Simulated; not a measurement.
# Cu2FeSnS4, a composed functional: a self-consistent calculation at fixed positions

Program: an electronic-structure code (development build), plane waves with its own PAW datasets. The cell is strained, with displaced atoms. It was generated, and needn't be a real material.

## Input

Lengths are in Å, energies in eV and positions fractional. Keys for the starting density, mixing and convergence are left out.

```yaml
crystal:
  lattice:
    - [-0.017399, 5.511987, -0.018768]
    - [5.519523, -0.017399, 0.008667]
    - [2.742533, 2.765764, -5.423167]
  atoms:
    - { symbol: Cu, position: [0.78097, 0.264634, 0.494553] }
    - { symbol: Cu, position: [0.233278, 0.793782, 0.488811] }
    - { symbol: Fe, position: [0.011731, 0.026138, 0.972346] }
    - { symbol: Sn, position: [0.501002, 0.511302, 0.99567] }
    - { symbol: S, position: [0.596784, 0.627044, 0.293146] }
    - { symbol: S, position: [0.360434, 0.885805, 0.746636] }
    - { symbol: S, position: [0.102849, 0.110643, 0.286026] }
    - { symbol: S, position: [0.904401, 0.398631, 0.699946] }
kpoints:
  mp_grid: { grid: [4, 4, 4], shift: [0.5, 0.5, 0.5] }
magnetization:
  spin_polarized: false
scf:
  occupations: { method: fermi_dirac }
  lower_state_search: "off"
hamiltonian:
  pseudopotentials: { kind: paw }
  xc: { exchange: r2scan, correlation: pbesol }
basis:
  ecutwfc: 500
```

## Result

- Free energy: -27444.8602 eV per cell, -3430.6075 eV per atom (its zero depends on the PAW datasets)
- Energy extrapolated to zero smearing: -27444.8146 eV per cell
- Valence electrons: 92
- k-points at the start of the run: 32
- Spin: not polarised

Electrons near each atom are the smooth valence density's integral over a sphere (radii in Å: Cu 1.40, Fe 1.40, Sn 1.40, S 1.32). The spheres may overlap, only waves up to 11 Å⁻¹ are summed, and the values aren't ionic charges.

| Atom | Electrons |
|---|---|
| Cu 1 | 18.85 |
| Cu 2 | 18.95 |
| Fe 3 | 15.29 |
| Sn 4 | 12.15 |
| S 5 | 5.34 |
| S 6 | 5.47 |
| S 7 | 5.60 |
| S 8 | 5.53 |

Long-wave Fourier components of the smooth valence density, as the integral over the cell of the density times exp(-iG·r), in electrons:

| h k l | d, Å | Re | Im |
|---|---|---|---|
| 0 0 1 | 5.418 | -13.1 | 0.97 |
| 1 0 1 | 4.926 | -2.86 | 0.99 |
| 0 1 0 | 4.924 | 5.91 | -1.38 |
| 0 1 1 | 4.912 | 1.47 | 1.13 |
| 1 0 0 | 4.899 | 8.69 | -2.23 |
| 1 -1 0 | 3.913 | -8.49 | -2.18 |
| 1 1 1 | 3.888 | -9.02 | 4.79 |
| 1 -1 1 | 3.183 | 48.7 | -2.13 |
| 1 1 2 | 3.163 | 50.2 | 8.53 |
| 1 -1 -1 | 3.161 | 47.6 | 12.7 |
| 1 1 0 | 3.155 | 49.0 | -21.3 |
| 1 0 2 | 3.031 | 8.97 | 2.53 |
| 0 1 -1 | 3.027 | 0.34 | -1.61 |
| 0 1 2 | 3.018 | 3.21 | 2.65 |

This state isn't known to be the ground state. Spin polarisation was switched off, and a magnetic state may lie much lower.
